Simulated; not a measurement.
# CuCrSe2, PBE: a self-consistent calculation at fixed positions

Program: an electronic-structure code (development build), plane waves with its own PAW datasets. The cell is a known structure type with other elements put in, then strained and with its atoms displaced. It was generated, and needn't be a real material.

## Input

Lengths are in Å, energies in eV and positions fractional. Keys for the starting density, mixing and convergence are left out.

```yaml
crystal:
  lattice:
    - [3.710026, 0.02923, 0.048075]
    - [-1.829699, 3.135517, -0.003357]
    - [0.069192, -2.057333, 6.807349]
  atoms:
    - { symbol: Cu, position: [0.075763, 0.336216, 0.446462] }
    - { symbol: Cr, position: [0.006823, 0.052324, 0.988076] }
    - { symbol: Se, position: [0.192785, 0.380647, 0.792774] }
    - { symbol: Se, position: [0.659651, 0.488577, 0.230902] }
kpoints:
  mp_grid: { grid: [6, 6, 3], shift: [0.5, 0.0, 0.0] }
magnetization:
  spin_polarized: false
scf:
  occupations: { method: fermi_dirac }
  lower_state_search: "off"
hamiltonian:
  pseudopotentials: { kind: paw }
  xc: pbe
basis:
  ecutwfc: 420
```

## Result

- Free energy: -20939.4677 eV per cell, -5234.8669 eV per atom (its zero depends on the PAW datasets)
- Energy extrapolated to zero smearing: -20939.3749 eV per cell
- Valence electrons: 65
- k-points at the start of the run: 54
- Spin: not polarised

Electrons near each atom are the smooth valence density's integral over a sphere (radii in Å: Cu 1.40, Cr 1.40, Se 1.40). The spheres may overlap, only waves up to 11 Å⁻¹ are summed, and the values aren't ionic charges.

| Atom | Electrons |
|---|---|
| Cu 1 | 18.33 |
| Cr 2 | 13.76 |
| Se 3 | 15.51 |
| Se 4 | 15.07 |

Long-wave Fourier components of the smooth valence density, as its integral over the cell times exp(-iG·r), in electrons:

| h k l | d, Å | Re | Im |
|---|---|---|---|
| 0 0 1 | 6.819 | 1.50 | -5.37 |
| 0 0 2 | 3.409 | 0.53 | 14.3 |
| 1 0 0 | 3.193 | 20.9 | -8.35 |
| 1 -1 0 | 3.130 | 17.8 | 18.0 |
| 0 1 -1 | 3.107 | 10.2 | 0.30 |
| 1 0 -1 | 3.045 | -19.4 | -1.78 |
| 1 -1 1 | 3.045 | -3.03 | -9.69 |
| 0 1 0 | 3.021 | -17.5 | -23.9 |
| 1 0 1 | 2.759 | 13.1 | 9.63 |
| 1 -1 -1 | 2.679 | 24.1 | -9.00 |
| 0 1 -2 | 2.667 | 7.27 | -0.98 |
| 1 -1 2 | 2.527 | -15.6 | 14.8 |
| 0 1 1 | 2.511 | 13.3 | 11.8 |
| 1 0 -2 | 2.495 | 9.03 | -16.8 |

This state isn't known to be the ground state.
